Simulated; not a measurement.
# Fe3O3, a composed functional: a self-consistent calculation at fixed positions

Program: an electronic-structure code (development build), plane waves with its own PAW datasets. The cell is a known structure type with other elements put in, at an estimated volume. It was generated, and needn't be a real material.

## Input

Lengths are in Å, energies in eV and positions fractional. Keys for the starting density, mixing and convergence are left out.

```yaml
crystal:
  lattice:
    - [3.887017, 0.0, 0.0]
    - [0.0, 3.887017, 0.0]
    - [0.0, 0.0, 3.887017]
  atoms:
    - { symbol: Fe, position: [0.0, 0.5, 0.5], spin: 4.0 }
    - { symbol: Fe, position: [0.5, 0.0, 0.5], spin: 4.0 }
    - { symbol: Fe, position: [0.5, 0.5, 0.0], spin: 4.0 }
    - { symbol: O, position: [0.5, 0.0, 0.0] }
    - { symbol: O, position: [0.0, 0.5, 0.0] }
    - { symbol: O, position: [0.0, 0.0, 0.5] }
kpoints:
  mp_grid: { grid: [3, 3, 3], shift: [0, 0, 0] }
magnetization:
  spin_polarized: true
scf:
  occupations: { method: fermi_dirac, width: 0.0686 }
hamiltonian:
  pseudopotentials: { kind: paw }
  xc:
    exchange: hjs_pbesol
    correlation: pbesol
    exx: { coeff: 0.187, omega: 0.255 }
basis:
  ecutwfc: 420
```

## Result

The hybrid ran on the mesh above. Its free energy and density were then corrected to a 5×5×5 mesh, by adding the change that a PBEsol run showed between the two meshes.

- Free energy: -15048.7673 eV per cell, -2508.1279 eV per atom (its zero depends on the PAW datasets)
- Valence electrons: 66
- k-points at the start of the run: 4
- Spin: collinear
- Total spin moment of the cell: about 9.4 μB

Electrons near each atom are the smooth valence density's integral over a sphere (radii in Å: Fe 1.40, O 0.95). The spheres may overlap, only waves up to 11 Å⁻¹ are summed, and the values aren't ionic charges. The spin moments are the program's own, from other spheres that don't overlap.

| Atom | Electrons | Spin moment, μB |
|---|---|---|
| Fe 1 | 16.24 | 2.93 |
| Fe 2 | 16.24 | 2.93 |
| Fe 3 | 16.24 | 2.93 |
| O 4 | 5.76 | 0.07 |
| O 5 | 5.76 | 0.07 |
| O 6 | 5.76 | 0.07 |

Long-wave Fourier components of the smooth valence density, as its integral over the cell times exp(-iG·r), in electrons:

| h k l | d, Å | Re | Im |
|---|---|---|---|
| 0 0 1 | 3.887 | -7.73 | 0.00 |
| 0 1 0 | 3.887 | -7.73 | 0.00 |
| 1 0 0 | 3.887 | -7.73 | 0.00 |
| 0 1 1 | 2.748 | -14.7 | 0.00 |
| 0 1 -1 | 2.748 | -14.7 | 0.00 |
| 1 0 1 | 2.748 | -14.7 | 0.00 |
| 1 0 -1 | 2.748 | -14.7 | 0.00 |
| 1 1 0 | 2.748 | -14.7 | 0.00 |
| 1 -1 0 | 2.748 | -14.7 | 0.00 |
| 1 1 1 | 2.244 | 17.4 | 0.00 |
| 1 1 -1 | 2.244 | 17.4 | 0.00 |
| 1 -1 1 | 2.244 | 17.4 | 0.00 |
| 1 -1 -1 | 2.244 | 17.4 | 0.00 |
| 0 0 2 | 1.944 | 33.1 | 0.00 |

This state isn't known to be the ground state.
